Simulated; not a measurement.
# F6Mo2, a composed functional: a self-consistent calculation at fixed positions

Program: an electronic-structure code (development build), plane waves with its own PAW datasets. The cell is strained, with displaced atoms. It was generated, and needn't be a real material.

## Input

Lengths are in Å, energies in eV and positions fractional. Keys for the starting density, mixing and convergence are left out.

```yaml
crystal:
  lattice:
    - [2.349905, -4.555773, -0.010983]
    - [2.322635, -1.692267, -4.229925]
    - [5.549686, -0.006822, 0.03125]
  atoms:
    - { symbol: F, position: [0.338032, 0.736991, 0.786638] }
    - { symbol: F, position: [0.127064, 0.361469, 0.743381] }
    - { symbol: F, position: [0.761303, 0.117348, 0.726064] }
    - { symbol: F, position: [0.640008, 0.236332, 0.254469] }
    - { symbol: F, position: [0.847708, 0.656249, 0.209176] }
    - { symbol: F, position: [0.249344, 0.884589, 0.239874] }
    - { symbol: Mo, position: [0.025623, 0.98857, 0.97802] }
    - { symbol: Mo, position: [0.504636, 0.494573, 0.477863] }
kpoints:
  mp_grid: { grid: [4, 4, 4], shift: [0.0, 0.0, 0.0] }
magnetization:
  spin_polarized: false
scf:
  occupations: { method: tetrahedron }
  lower_state_search: "off"
hamiltonian:
  pseudopotentials: { kind: paw }
  xc: { exchange: r2scan, correlation: pbe }
basis:
  ecutwfc: 500
```

## Result

- Free energy: -14791.4600 eV per cell, -1848.9325 eV per atom (its zero depends on the PAW datasets)
- Valence electrons: 70
- k-points at the start of the run: 36
- Spin: not polarised

Electrons near each atom are the smooth valence density's integral over a sphere (radii in Å: F 0.96, Mo 1.40). The spheres may overlap, only waves up to 11 Å⁻¹ are summed, and the values aren't ionic charges.

| Atom | Electrons |
|---|---|
| F 1 | 6.93 |
| F 2 | 6.83 |
| F 3 | 6.80 |
| F 4 | 6.85 |
| F 5 | 6.83 |
| F 6 | 6.82 |
| Mo 7 | 13.68 |
| Mo 8 | 13.09 |

Long-wave Fourier components of the smooth valence density, as the integral over the cell of the density times exp(-iG·r), in electrons:

| h k l | d, Å | Re | Im |
|---|---|---|---|
| 0 0 1 | 4.725 | 2.02 | -0.08 |
| 0 1 0 | 4.234 | 1.79 | 0.69 |
| 1 1 1 | 4.224 | -1.77 | -1.52 |
| 1 0 0 | 4.221 | 1.05 | -1.12 |
| 1 1 0 | 3.781 | 24.4 | 0.13 |
| 1 0 1 | 3.762 | 25.0 | 1.66 |
| 0 1 1 | 3.724 | 22.4 | 5.61 |
| 0 1 -1 | 2.784 | 8.20 | 3.66 |
| 1 0 -1 | 2.761 | 7.91 | -6.06 |
| 1 1 2 | 2.756 | 9.89 | 6.11 |
| 2 1 1 | 2.563 | 0.37 | -2.01 |
| 1 2 1 | 2.557 | -3.27 | 0.17 |
| 1 -1 0 | 2.549 | 0.56 | -1.32 |
| 1 1 -1 | 2.401 | 0.26 | -2.60 |

This state isn't known to be the ground state.
